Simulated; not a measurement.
# Br2Mo2O4H8, r2SCAN: a self-consistent calculation at fixed positions

Program: an electronic-structure code (development build), plane waves with its own PAW datasets. The cell is a known structure type with other elements put in, at an estimated volume. It was generated, and needn't be a real material.

## Input

Lengths are in Å, energies in eV and positions fractional. Keys for the starting density, mixing and convergence are left out.

```yaml
crystal:
  lattice:
    - [5.344329, 0.0, 0.0]
    - [2.617467, 6.172367, 0.0]
    - [1.101379, 3.027179, 6.022454]
  atoms:
    - { symbol: Br, position: [0.25309, 0.13252, 0.22338] }
    - { symbol: Br, position: [0.74691, 0.86748, 0.77662] }
    - { symbol: Mo, position: [0.297, 0.406, 0.48] }
    - { symbol: Mo, position: [0.703, 0.594, 0.52] }
    - { symbol: O, position: [0.985, 0.7067, 0.308] }
    - { symbol: O, position: [0.015, 0.2933, 0.692] }
    - { symbol: O, position: [0.606, 0.4825, 0.3072] }
    - { symbol: O, position: [0.394, 0.5175, 0.6928] }
    - { symbol: H, position: [0.979161, 0.710554, 0.167861] }
    - { symbol: H, position: [0.020839, 0.289446, 0.832139] }
    - { symbol: H, position: [0.071801, 0.81468, 0.287168] }
    - { symbol: H, position: [0.928199, 0.18532, 0.712832] }
    - { symbol: H, position: [0.564661, 0.62891, 0.172618] }
    - { symbol: H, position: [0.435339, 0.37109, 0.827382] }
    - { symbol: H, position: [0.72709, 0.363156, 0.263887] }
    - { symbol: H, position: [0.27291, 0.636844, 0.736113] }
kpoints:
  mp_grid: { grid: [4, 3, 3], shift: [0.5, 0.0, 0.0] }
magnetization:
  spin_polarized: false
scf:
  occupations: { method: fermi_dirac }
  lower_state_search: "off"
hamiltonian:
  pseudopotentials: { kind: paw }
  xc: r2scan
basis:
  ecutwfc: 500
```

## Result

- Free energy: -17913.9596 eV per cell, -1119.6225 eV per atom (its zero depends on the PAW datasets)
- Energy extrapolated to zero smearing: -17913.8646 eV per cell
- Valence electrons: 74
- k-points at the start of the run: 18
- Spin: not polarised

Electrons near each atom are the smooth valence density's integral over a sphere (radii in Å: Br 1.40, Mo 1.40, O 0.95, H 0.66). The spheres may overlap, only waves up to 11 Å⁻¹ are summed, and the values aren't ionic charges.

| Atom | Electrons |
|---|---|
| Br 1 | 6.04 |
| Br 2 | 6.04 |
| Mo 3 | 13.19 |
| Mo 4 | 13.19 |
| O 5 | 6.20 |
| O 6 | 6.20 |
| O 7 | 6.19 |
| O 8 | 6.19 |
| H 9 | 1.09 |
| H 10 | 1.09 |
| H 11 | 1.09 |
| H 12 | 1.09 |
| H 13 | 1.09 |
| H 14 | 1.09 |
| H 15 | 1.09 |
| H 16 | 1.09 |

Long-wave Fourier components of the smooth valence density, as its integral over the cell times exp(-iG·r), in electrons:

| h k l | d, Å | Re | Im |
|---|---|---|---|
| 0 0 1 | 6.022 | -28.6 | 0.00 |
| 0 1 0 | 5.515 | -27.5 | 0.00 |
| 0 1 1 | 5.471 | 26.0 | 0.00 |
| 1 0 0 | 4.918 | -3.16 | 0.00 |
| 1 1 0 | 4.584 | -6.24 | 0.00 |
| 1 1 1 | 4.472 | 3.12 | 0.00 |
| 1 0 -1 | 3.862 | 7.13 | 0.00 |
| 1 0 1 | 3.758 | 2.05 | 0.00 |
| 0 1 -1 | 3.381 | 15.9 | 0.00 |
| 0 1 2 | 3.351 | -12.0 | 0.00 |
| 1 2 1 | 3.245 | -9.39 | 0.00 |
| 1 -1 -1 | 3.170 | 6.61 | 0.00 |
| 1 1 -1 | 3.157 | 0.53 | 0.00 |
| 1 -1 0 | 3.149 | 22.3 | 0.00 |

This state isn't known to be the ground state.
